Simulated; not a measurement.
# NaH3Be, a composed functional: a self-consistent calculation at fixed positions

Program: an electronic-structure code (development build), plane waves with its own PAW datasets. The cell is a crystal's, with a point defect. It was generated, and needn't be a real material.

## Input

Lengths are in Å, energies in eV and positions fractional. Keys for the starting density, mixing and convergence are left out.

```yaml
crystal:
  lattice:
    - [3.31159, -0.014247, -0.000962]
    - [-0.014247, 3.272477, 0.034442]
    - [-0.000962, 0.034442, 3.294172]
  atoms:
    - { symbol: Na, position: [0.500961, 0.503173, 0.491813] }
    - { symbol: H, position: [0.018528, 0.999646, 0.010919] }
    - { symbol: H, position: [0.999647, 0.017665, 0.513504] }
    - { symbol: Be, position: [0.499604, 0.004079, 0.980892] }
    - { symbol: H, position: [0.006655, 0.518244, 0.005035] }
kpoints:
  mp_grid: { grid: [5, 6, 6], shift: [0.5, 0.5, 0.0] }
magnetization:
  spin_polarized: false
scf:
  occupations: { method: methfessel_paxton, width: 0.0582 }
  lower_state_search: "off"
hamiltonian:
  pseudopotentials: { kind: paw }
  xc: { exchange: { slater: 0.57, pbe: 0.43 }, correlation: pbe }
basis:
  ecutwfc: 420
```

## Result

- Free energy: -1598.5300 eV per cell, -319.7060 eV per atom (its zero depends on the PAW datasets)
- Energy extrapolated to zero smearing: -1598.5299 eV per cell
- Valence electrons: 14
- k-points at the start of the run: 90
- Spin: not polarised

Electrons near each atom are the smooth valence density's integral over a sphere (radii in Å: Na 1.40, H 0.66, Be 1.31). The spheres may overlap, only waves up to 11 Å⁻¹ are summed, and the values aren't ionic charges.

| Atom | Electrons |
|---|---|
| Na 1 | 8.79 |
| H 2 | 0.58 |
| H 3 | 0.54 |
| Be 4 | 1.78 |
| H 5 | 0.54 |

Long-wave Fourier components of the smooth valence density, as its integral over the cell times exp(-iG·r), in electrons:

| h k l | d, Å | Re | Im |
|---|---|---|---|
| 1 0 0 | 3.312 | -5.49 | -0.08 |
| 0 0 1 | 3.294 | -5.55 | -0.29 |
| 0 1 0 | 3.272 | -5.57 | 0.12 |
| 0 1 1 | 2.346 | 5.49 | 0.34 |
| 1 -1 0 | 2.338 | 6.19 | 0.03 |
| 1 0 -1 | 2.336 | 6.20 | -0.42 |
| 1 0 1 | 2.335 | 6.19 | 0.14 |
| 1 1 0 | 2.317 | 6.17 | -0.20 |
| 0 1 -1 | 2.297 | 5.39 | -0.35 |
| 1 -1 -1 | 1.920 | -5.45 | 0.05 |
| 1 1 1 | 1.908 | -5.42 | -0.08 |
| 1 -1 1 | 1.893 | -5.39 | -0.43 |
| 1 1 -1 | 1.883 | -5.35 | 0.40 |
| 2 0 0 | 1.656 | 5.05 | -0.13 |

This state isn't known to be the ground state.
